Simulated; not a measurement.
# O2Nd2F2, B3LYP: a self-consistent calculation at fixed positions

Program: an electronic-structure code (development build), plane waves with its own PAW datasets. The cell matches entry 1531113 of the Crystallography Open Database, at 1.032 times its volume per atom.

## Input

Lengths are in Å, energies in eV and positions fractional. Keys for the starting density, mixing and convergence are left out.

```yaml
crystal:
  lattice:
    - [1.995696, 3.456637, 0.0]
    - [-1.995696, 3.456637, 0.0]
    - [0.0, -2.304425, 6.611063]
  atoms:
    - { symbol: O, position: [0.1218, 0.1218, 0.3654], spin: 0.0 }
    - { symbol: O, position: [0.8782, 0.8782, 0.6346], spin: 0.0 }
    - { symbol: Nd, position: [0.2424, 0.2424, 0.7272], spin: 3.0 }
    - { symbol: Nd, position: [0.7576, 0.7576, 0.2728], spin: -3.0 }
    - { symbol: F, position: [0.3701, 0.3701, 0.1103], spin: 0.0 }
    - { symbol: F, position: [0.6299, 0.6299, 0.8897], spin: 0.0 }
kpoints:
  mp_grid: { grid: [3, 3, 2], shift: [0, 0, 0] }
magnetization:
  spin_polarized: true
scf:
  occupations: { method: fermi_dirac, width: 0.0126 }
hamiltonian:
  pseudopotentials: { kind: paw }
  xc: b3lyp
basis:
  ecutwfc: 420
```

## Result

The hybrid ran on the mesh above. Its free energy and density were then corrected to a 5×5×3 mesh, by adding the change that a BLYP run showed between the two meshes.

- Free energy: -17465.1308 eV per cell, -2910.8551 eV per atom (its zero depends on the PAW datasets)
- Valence electrons: 54
- Spin: collinear
- Total spin moment of the cell: about 0.0 μB

Electrons near each atom are the smooth valence density's integral over a sphere (radii in Å: O 0.95, Nd 1.40, F 0.96). The spheres may overlap, only waves up to 11 Å⁻¹ are summed, and the values aren't ionic charges. The spin moments are the program's own, from other spheres that don't overlap.

| Atom | Electrons | Spin moment, μB |
|---|---|---|
| O 1 | 5.74 | 0.01 |
| O 2 | 5.74 | -0.01 |
| Nd 3 | 11.42 | 2.90 |
| Nd 4 | 11.42 | -2.90 |
| F 5 | 6.76 | 0.00 |
| F 6 | 6.76 | 0.00 |

Long-wave Fourier components of the smooth valence density, as its integral over the cell times exp(-iG·r), in electrons:

| h k l | d, Å | Re | Im |
|---|---|---|---|
| 0 0 1 | 6.611 | -0.67 | 0.00 |
| 1 1 -1 | 3.405 | -0.10 | 0.00 |
| 0 1 0 | 3.405 | -0.10 | 0.00 |
| 1 0 0 | 3.405 | -0.10 | 0.00 |
| 0 0 2 | 3.305 | -13.1 | 0.00 |
| 0 1 -1 | 3.264 | -14.7 | 0.00 |
| 1 0 -1 | 3.264 | -14.7 | 0.00 |
| 1 1 0 | 3.264 | -14.7 | 0.00 |
| 0 1 1 | 2.836 | -7.64 | 0.00 |
| 1 0 1 | 2.836 | -7.64 | 0.00 |
| 1 1 -2 | 2.836 | -7.64 | 0.00 |
| 0 1 -2 | 2.606 | 2.13 | 0.00 |
| 1 0 -2 | 2.606 | 2.13 | 0.00 |
| 1 1 1 | 2.606 | 2.13 | 0.00 |

This state isn't known to be the ground state. A hybrid can settle in a wrong state on a partly filled d or f shell, so these values are doubtful.
